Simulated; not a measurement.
# SnH6K2O6, PBE: a self-consistent calculation at fixed positions

Program: an electronic-structure code (development build), plane waves with its own PAW datasets. The cell is a slab in vacuum. It was generated, and needn't be a real material.

## Input

Lengths are in Å, energies in eV and positions fractional. Keys for the starting density, mixing and convergence are left out.

```yaml
crystal:
  lattice:
    - [5.632645, 0.0, 0.0]
    - [-0.618947, 13.097007, 0.0]
    - [0.0, 0.0, 16.50455632]
  atoms:
    - { symbol: Sn, position: [0.722265, 0.682533, 0.55002035] }
    - { symbol: H, position: [0.004254, 0.759994, 0.4491082] }
    - { symbol: H, position: [0.045715, 0.23184, 0.47678751] }
    - { symbol: H, position: [0.423682, 0.036815, 0.50628674] }
    - { symbol: H, position: [0.763356, 0.970333, 0.5194005] }
    - { symbol: H, position: [0.72874, 0.497107, 0.48586641] }
    - { symbol: H, position: [0.346121, 0.69369, 0.45676472] }
    - { symbol: K, position: [0.52753, 0.230642, 0.4558194] }
    - { symbol: K, position: [0.242021, 0.501256, 0.51038921] }
    - { symbol: O, position: [0.001934, 0.691822, 0.47320716] }
    - { symbol: O, position: [0.674775, 0.835526, 0.5556366] }
    - { symbol: O, position: [0.26634, 0.053344, 0.52184208] }
    - { symbol: O, position: [0.76708, 0.03785, 0.49479193] }
    - { symbol: O, position: [0.769992, 0.526752, 0.54139596] }
    - { symbol: O, position: [0.495798, 0.678588, 0.4443634] }
kpoints:
  mp_grid: { grid: [3, 2, 1], shift: [0.5, 0.5, 0.0] }
magnetization:
  spin_polarized: false
scf:
  occupations: { method: fermi_dirac }
hamiltonian:
  pseudopotentials: { kind: paw }
  xc: pbe
basis:
  ecutwfc: 420
efield:
  axis: 3
  dipole_correction: true
```

## Result

- Free energy: -12591.1736 eV per cell, -839.4116 eV per atom (its zero depends on the PAW datasets)
- Energy extrapolated to zero smearing: -12590.9873 eV per cell
- Valence electrons: 74
- k-points at the start of the run: 3
- Spin: not polarised

Electrons near each atom are the smooth valence density's integral over a sphere (radii in Å: Sn 1.40, H 0.66, K 1.40, O 0.95). The spheres may overlap, only waves up to 11 Å⁻¹ are summed, and the values aren't ionic charges.

| Atom | Electrons |
|---|---|
| Sn 1 | 12.43 |
| H 2 | 1.02 |
| H 3 | 0.50 |
| H 4 | 1.09 |
| H 5 | 1.03 |
| H 6 | 0.93 |
| H 7 | 1.26 |
| K 8 | 7.79 |
| K 9 | 7.81 |
| O 10 | 5.83 |
| O 11 | 5.39 |
| O 12 | 5.57 |
| O 13 | 5.58 |
| O 14 | 5.76 |
| O 15 | 5.84 |

Long-wave Fourier components of the smooth valence density, as its integral over the cell times exp(-iG·r), in electrons:

| h k l | d, Å | Re | Im |
|---|---|---|---|
| 0 0 1 | 16.505 | -70.6 | 2.94 |
| 0 1 0 | 13.097 | -7.88 | 18.5 |
| 0 1 1 | 10.259 | 2.95 | -17.8 |
| 0 1 -1 | 10.259 | 11.7 | -16.4 |
| 0 0 2 | 8.252 | 61.3 | -5.31 |
| 0 1 2 | 6.982 | 1.99 | 14.7 |
| 0 1 -2 | 6.982 | -13.7 | 12.1 |
| 0 2 0 | 6.548 | -3.30 | -23.2 |
| 0 2 1 | 6.087 | 1.15 | 25.8 |
| 0 2 -1 | 6.087 | 3.49 | 18.7 |
| 1 0 0 | 5.626 | -9.89 | 15.9 |
| 0 0 3 | 5.502 | -47.9 | 6.74 |
| 1 0 1 | 5.325 | 3.90 | -13.4 |
| 1 0 -1 | 5.325 | 14.1 | -15.9 |

This state isn't known to be the ground state.
